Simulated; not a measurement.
# Ba2Zn2P2F2, LDA: a self-consistent calculation at fixed positions

Program: an electronic-structure code (development build), plane waves with its own PAW datasets. The cell is strained, with displaced atoms. It was generated, and needn't be a real material.

## Input

Lengths are in Å, energies in eV and positions fractional. Keys for the starting density, mixing and convergence are left out.

```yaml
crystal:
  lattice:
    - [4.160231, -0.002238, -0.003787]
    - [-0.002238, 4.163204, 0.000676]
    - [-0.008617, 0.001538, 9.475002]
  atoms:
    - { symbol: Ba, position: [0.240811, 0.226122, 0.337301] }
    - { symbol: Ba, position: [0.715505, 0.740766, 0.65846] }
    - { symbol: Zn, position: [0.250622, 0.786422, 0.994965] }
    - { symbol: Zn, position: [0.763963, 0.235474, 0.000585] }
    - { symbol: P, position: [0.728223, 0.777657, 0.1414] }
    - { symbol: P, position: [0.210851, 0.240857, 0.859634] }
    - { symbol: F, position: [0.262463, 0.731921, 0.512681] }
    - { symbol: F, position: [0.760438, 0.258734, 0.506977] }
kpoints:
  mp_grid: { grid: [4, 4, 2], shift: [0.5, 0.0, 0.5] }
magnetization:
  spin_polarized: false
scf:
  occupations: { method: gaussian, width: 0.2835 }
  lower_state_search: "off"
hamiltonian:
  pseudopotentials: { kind: paw }
  xc: lda
basis:
  ecutwfc: 420
```

## Result

- Free energy: -21100.4899 eV per cell, -2637.5612 eV per atom (its zero depends on the PAW datasets)
- Energy extrapolated to zero smearing: -21100.4893 eV per cell
- Valence electrons: 68
- k-points at the start of the run: 16
- Spin: not polarised

Electrons near each atom are the smooth valence density's integral over a sphere (radii in Å: Ba 1.40, Zn 1.40, P 1.39, F 0.96). The spheres may overlap, only waves up to 11 Å⁻¹ are summed, and the values aren't ionic charges.

| Atom | Electrons |
|---|---|
| Ba 1 | 7.36 |
| Ba 2 | 7.43 |
| Zn 3 | 11.44 |
| Zn 4 | 11.47 |
| P 5 | 4.56 |
| P 6 | 4.61 |
| F 7 | 6.71 |
| F 8 | 6.70 |

Long-wave Fourier components of the smooth valence density, as its integral over the cell times exp(-iG·r), in electrons:

| h k l | d, Å | Re | Im |
|---|---|---|---|
| 0 0 1 | 9.475 | 5.74 | 1.04 |
| 0 0 2 | 4.737 | 26.3 | -1.19 |
| 0 1 0 | 4.163 | 3.28 | -0.22 |
| 1 0 0 | 4.160 | 0.21 | -0.05 |
| 0 1 1 | 3.812 | -0.32 | -1.49 |
| 1 0 -1 | 3.812 | 4.94 | 0.21 |
| 0 1 -1 | 3.811 | 8.74 | 0.78 |
| 1 0 1 | 3.807 | -1.96 | -0.42 |
| 0 0 3 | 3.158 | 10.1 | 3.16 |
| 1 0 -2 | 3.129 | -9.77 | -1.50 |
| 0 1 2 | 3.128 | 11.8 | 0.53 |
| 0 1 -2 | 3.127 | -8.78 | -0.88 |
| 1 0 2 | 3.123 | 11.4 | 1.87 |
| 1 -1 0 | 2.944 | -17.2 | 1.85 |

This state isn't known to be the ground state.
